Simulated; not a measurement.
# RbO8AuSe2, LDA: a self-consistent calculation at fixed positions

Program: an electronic-structure code (development build), plane waves with its own PAW datasets. The cell is a known structure type with other elements put in, at an estimated volume, with no exact symmetry. It was generated, and needn't be a real material.

## Input

Lengths are in Å, energies in eV and positions fractional. Keys for the starting density, mixing and convergence are left out.

```yaml
crystal:
  lattice:
    - [-0.00890601, 5.20742975, 0.01271455]
    - [5.30795595, -2.61290484, 0.01561342]
    - [3.21105938, -0.02171241, -6.55975745]
  atoms:
    - { symbol: Rb, position: [0.504483, 0.009331, 0.511506] }
    - { symbol: O, position: [0.654496, 0.341517, 0.077194] }
    - { symbol: O, position: [0.33556, 0.6357, 0.923098] }
    - { symbol: Au, position: [0.002056, 0.988041, 0.993484] }
    - { symbol: O, position: [0.355791, 0.234434, 0.791223] }
    - { symbol: O, position: [0.103021, 0.726959, 0.229569] }
    - { symbol: O, position: [0.649291, 0.768203, 0.207515] }
    - { symbol: O, position: [0.85284, 0.201623, 0.785472] }
    - { symbol: Se, position: [0.665678, 0.384817, 0.837859] }
    - { symbol: Se, position: [0.309011, 0.574611, 0.162141] }
    - { symbol: O, position: [0.851911, 0.714948, 0.677035] }
    - { symbol: O, position: [0.149283, 0.309747, 0.324348] }
kpoints:
  mp_grid: { grid: [4, 4, 3], shift: [0.0, 0.0, 0.0] }
magnetization:
  spin_polarized: false
scf:
  occupations: { method: fermi_dirac }
  lower_state_search: "off"
hamiltonian:
  pseudopotentials: { kind: paw }
  xc: lda
basis:
  ecutwfc: 420
```

## Result

- Free energy: -31229.7357 eV per cell, -2602.4780 eV per atom (its zero depends on the PAW datasets)
- Energy extrapolated to zero smearing: -31229.7355 eV per cell
- Valence electrons: 108
- k-points at the start of the run: 26
- Spin: not polarised

Electrons near each atom are the smooth valence density's integral over a sphere (radii in Å: Rb 1.40, O 0.95, Au 1.40, Se 1.40). The spheres may overlap, only waves up to 11 Å⁻¹ are summed, and the values aren't ionic charges.

| Atom | Electrons |
|---|---|
| Rb 1 | 7.45 |
| O 2 | 5.69 |
| O 3 | 5.73 |
| Au 4 | 18.30 |
| O 5 | 5.95 |
| O 6 | 5.58 |
| O 7 | 5.70 |
| O 8 | 5.61 |
| Se 9 | 17.94 |
| Se 10 | 18.73 |
| O 11 | 5.70 |
| O 12 | 6.22 |

Long-wave Fourier components of the smooth valence density, as its integral over the cell times exp(-iG·r), in electrons:

| h k l | d, Å | Re | Im |
|---|---|---|---|
| 0 0 1 | 6.573 | 34.3 | 1.13 |
| 0 1 1 | 5.048 | 13.6 | 4.57 |
| 0 1 0 | 4.773 | -7.56 | -1.93 |
| 1 -1 0 | 4.573 | 8.39 | -0.19 |
| 1 0 0 | 4.570 | -0.65 | 0.06 |
| 1 -1 -1 | 4.197 | -9.92 | -1.22 |
| 1 0 1 | 4.173 | -15.2 | -2.68 |
| 0 1 2 | 3.516 | 43.3 | 2.42 |
| 1 0 -1 | 3.437 | 24.7 | 1.86 |
| 1 -1 1 | 3.427 | 32.1 | 0.02 |
| 0 0 2 | 3.287 | -10.1 | 1.18 |
| 0 1 -1 | 3.247 | -21.7 | -5.24 |
| 1 -1 -2 | 2.988 | -3.16 | -1.72 |
| 1 0 2 | 2.971 | 0.77 | 0.19 |

This state isn't known to be the ground state.
